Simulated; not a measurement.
# Ce2N2, r2SCAN: a self-consistent calculation at fixed positions

Program: an electronic-structure code (development build), plane waves with its own PAW datasets. The cell is a known structure type with other elements put in, at an estimated volume. It was generated, and needn't be a real material.

## Input

Lengths are in Å, energies in eV and positions fractional. Keys for the starting density, mixing and convergence are left out.

```yaml
crystal:
  lattice:
    - [5.0198863, 2.50994315, 2.50994315]
    - [2.50994315, 5.0198863, 2.50994315]
    - [2.50994315, 2.50994315, 5.0198863]
  atoms:
    - { symbol: Ce, position: [0.0, 0.0, 0.0], spin: 1.0 }
    - { symbol: Ce, position: [0.5, 0.5, 0.5], spin: -1.0 }
    - { symbol: "N", position: [0.25, 0.25, 0.25] }
    - { symbol: "N", position: [0.75, 0.75, 0.75] }
kpoints:
  mp_grid: { grid: [6, 6, 6], shift: [0.0, 0.0, 0.0] }
magnetization:
  spin_polarized: true
scf:
  occupations: { method: fermi_dirac, width: 0.0317 }
  lower_state_search: "off"
hamiltonian:
  pseudopotentials: { kind: paw }
  xc: r2scan
basis:
  ecutwfc: 500
```

## Result

- Free energy: -13955.8005 eV per cell, -3488.9501 eV per atom (its zero depends on the PAW datasets)
- Energy extrapolated to zero smearing: -13955.7957 eV per cell
- Valence electrons: 34
- k-points at the start of the run: 32
- Spin: collinear
- Total spin moment of the cell: about -1.3 μB

Electrons near each atom are the smooth valence density's integral over a sphere (radii in Å: Ce 1.40, N 1.02). The spheres may overlap, only waves up to 11 Å⁻¹ are summed, and the values aren't ionic charges. The spin moments are the program's own, from other spheres that don't overlap.

| Atom | Electrons | Spin moment, μB |
|---|---|---|
| Ce 1 | 9.45 | -0.53 |
| Ce 2 | 9.45 | -0.53 |
| N 3 | 4.87 | 0.05 |
| N 4 | 4.87 | 0.05 |

Long-wave Fourier components of the smooth valence density, as its integral over the cell times exp(-iG·r), in electrons:

| h k l | d, Å | Re | Im |
|---|---|---|---|
| 0 1 1 | 2.898 | 1.74 | 0.00 |
| 1 0 1 | 2.898 | 1.74 | 0.00 |
| 1 1 0 | 2.898 | 1.74 | 0.00 |
| 2 2 2 | 2.898 | 1.75 | 0.00 |
| 1 1 2 | 2.510 | 12.2 | 0.00 |
| 1 2 1 | 2.510 | 12.2 | 0.00 |
| 2 1 1 | 2.510 | 12.2 | 0.00 |
| 3 2 3 | 1.775 | 4.49 | 0.00 |
| 3 3 2 | 1.775 | 4.49 | 0.00 |
| 0 1 -1 | 1.775 | 4.49 | 0.00 |
| 1 0 -1 | 1.775 | 4.49 | 0.00 |
| 1 -1 0 | 1.775 | 4.49 | 0.00 |
| 2 3 3 | 1.775 | 4.49 | 0.00 |
| 1 2 3 | 1.514 | -2.36 | 0.00 |

This state isn't known to be the ground state. An open f shell has many self-consistent states, and a run often ends in a higher one.
